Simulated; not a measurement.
# YbGe2Al2, PBEsol: a self-consistent calculation at fixed positions

Program: an electronic-structure code (development build), plane waves with its own PAW datasets. The cell matches entry 8101261 of the Crystallography Open Database, at 1.041 times its volume per atom.

## Input

Lengths are in Å, energies in eV and positions fractional. Keys for the starting density, mixing and convergence are left out.

```yaml
crystal:
  lattice:
    - [2.117341, 3.667338, 0.0]
    - [-2.117341, 3.667338, 0.0]
    - [0.0, 0.0, 7.149172]
  atoms:
    - { symbol: Yb, position: [0.0, 0.0, 0.0] }
    - { symbol: Ge, position: [0.3333, 0.3334, 0.74154] }
    - { symbol: Ge, position: [0.6667, 0.6666, 0.25846] }
    - { symbol: Al, position: [0.3333, 0.3334, 0.368] }
    - { symbol: Al, position: [0.6667, 0.6666, 0.632] }
kpoints:
  mp_grid: { grid: [5, 5, 3], shift: [0.0, 0.0, 0.0] }
magnetization:
  spin_polarized: false
scf:
  occupations: { method: fermi_dirac }
  lower_state_search: "off"
hamiltonian:
  pseudopotentials: { kind: paw }
  xc: pbesol
basis:
  ecutwfc: 420
```

## Result

- Free energy: -23234.6004 eV per cell, -4646.9201 eV per atom (its zero depends on the PAW datasets)
- Energy extrapolated to zero smearing: -23234.5392 eV per cell
- Valence electrons: 58
- k-points at the start of the run: 24
- Spin: not polarised

Electrons near each atom are the smooth valence density's integral over a sphere (radii in Å: Yb 1.40, Ge 1.40, Al 1.40). The spheres may overlap, only waves up to 11 Å⁻¹ are summed, and the values aren't ionic charges.

| Atom | Electrons |
|---|---|
| Yb 1 | 22.02 |
| Ge 2 | 13.19 |
| Ge 3 | 13.19 |
| Al 4 | 2.05 |
| Al 5 | 2.05 |

Long-wave Fourier components of the smooth valence density, as its integral over the cell times exp(-iG·r), in electrons:

| h k l | d, Å | Re | Im |
|---|---|---|---|
| 0 0 1 | 7.149 | 17.6 | 0.00 |
| 0 1 0 | 3.667 | 6.47 | 0.00 |
| 1 0 0 | 3.667 | 6.48 | 0.00 |
| 1 1 0 | 3.667 | 6.48 | 0.00 |
| 0 0 2 | 3.575 | -3.39 | 0.00 |
| 0 1 1 | 3.263 | 35.0 | 0.00 |
| 0 1 -1 | 3.263 | 1.40 | 0.00 |
| 1 0 1 | 3.263 | 35.0 | 0.00 |
| 1 0 -1 | 3.263 | 1.40 | 0.00 |
| 1 1 1 | 3.263 | 1.40 | 0.00 |
| 1 1 -1 | 3.263 | 35.0 | 0.00 |
| 0 1 2 | 2.560 | 22.2 | 0.00 |
| 0 1 -2 | 2.560 | 24.9 | 0.00 |
| 1 0 2 | 2.560 | 22.2 | 0.00 |

This state isn't known to be the ground state.
